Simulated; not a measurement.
# F6Ni2, r2SCAN: a self-consistent calculation at fixed positions

Program: an electronic-structure code (development build), plane waves with its own PAW datasets. The cell is a known structure type with other elements put in, at an estimated volume. It was generated, and needn't be a real material.

## Input

Lengths are in Å, energies in eV and positions fractional. Keys for the starting density, mixing and convergence are left out.

```yaml
crystal:
  lattice:
    - [2.28440069, -4.41460373, 0.0]
    - [2.28440069, -1.61625178, -4.10809773]
    - [5.40780322, 0.0, 0.0]
  atoms:
    - { symbol: F, position: [0.38, 0.75, 0.75] }
    - { symbol: F, position: [0.12, 0.38, 0.75] }
    - { symbol: F, position: [0.75, 0.12, 0.75] }
    - { symbol: F, position: [0.62, 0.25, 0.25] }
    - { symbol: F, position: [0.88, 0.62, 0.25] }
    - { symbol: F, position: [0.25, 0.88, 0.25] }
    - { symbol: Ni, position: [0.0, 0.0, 0.0] }
    - { symbol: Ni, position: [0.5, 0.5, 0.5] }
kpoints:
  mp_grid: { grid: [5, 5, 4], shift: [0.5, 0.5, 0.0] }
magnetization:
  spin_polarized: true
scf:
  occupations: { method: fermi_dirac, width: 0.0214 }
hamiltonian:
  pseudopotentials: { kind: paw }
  xc: r2scan
basis:
  ecutwfc: 500
```

## Result

- Free energy: -16546.5692 eV per cell, -2068.3211 eV per atom (its zero depends on the PAW datasets)
- Energy extrapolated to zero smearing: -16546.5679 eV per cell
- Valence electrons: 78
- k-points at the start of the run: 33
- Spin: collinear
- Total spin moment of the cell: about 2.0 μB

Electrons near each atom are the smooth valence density's integral over a sphere (radii in Å: F 0.96, Ni 1.38). The spheres may overlap, only waves up to 11 Å⁻¹ are summed, and the values aren't ionic charges. The spin moments are the program's own, from other spheres that don't overlap.

| Atom | Electrons | Spin moment, μB |
|---|---|---|
| F 1 | 6.68 | -0.01 |
| F 2 | 6.67 | -0.02 |
| F 3 | 6.68 | -0.01 |
| F 4 | 6.68 | -0.01 |
| F 5 | 6.67 | -0.02 |
| F 6 | 6.68 | -0.01 |
| Ni 7 | 17.80 | 1.01 |
| Ni 8 | 17.80 | 1.01 |

Long-wave Fourier components of the smooth valence density, as its integral over the cell times exp(-iG·r), in electrons:

| h k l | d, Å | Re | Im |
|---|---|---|---|
| 0 1 1 | 3.649 | 32.9 | 0.00 |
| 1 0 1 | 3.649 | 32.9 | 0.00 |
| 1 1 0 | 3.649 | 32.9 | 0.00 |
| 1 1 2 | 2.686 | 21.3 | 0.00 |
| 0 1 -1 | 2.686 | 21.3 | 0.00 |
| 1 0 -1 | 2.686 | 21.3 | 0.00 |
| 1 2 1 | 2.485 | 10.3 | 0.00 |
| 1 -1 0 | 2.485 | 10.3 | 0.00 |
| 2 1 1 | 2.485 | 10.3 | 0.00 |
| 0 0 2 | 2.292 | -4.16 | 0.00 |
| 1 2 0 | 2.185 | 21.3 | 0.00 |
| 1 2 2 | 2.185 | -21.3 | 0.00 |
| 1 -1 1 | 2.185 | -21.3 | 0.00 |
| 1 -1 -1 | 2.185 | 21.3 | 0.00 |

This state isn't known to be the ground state.
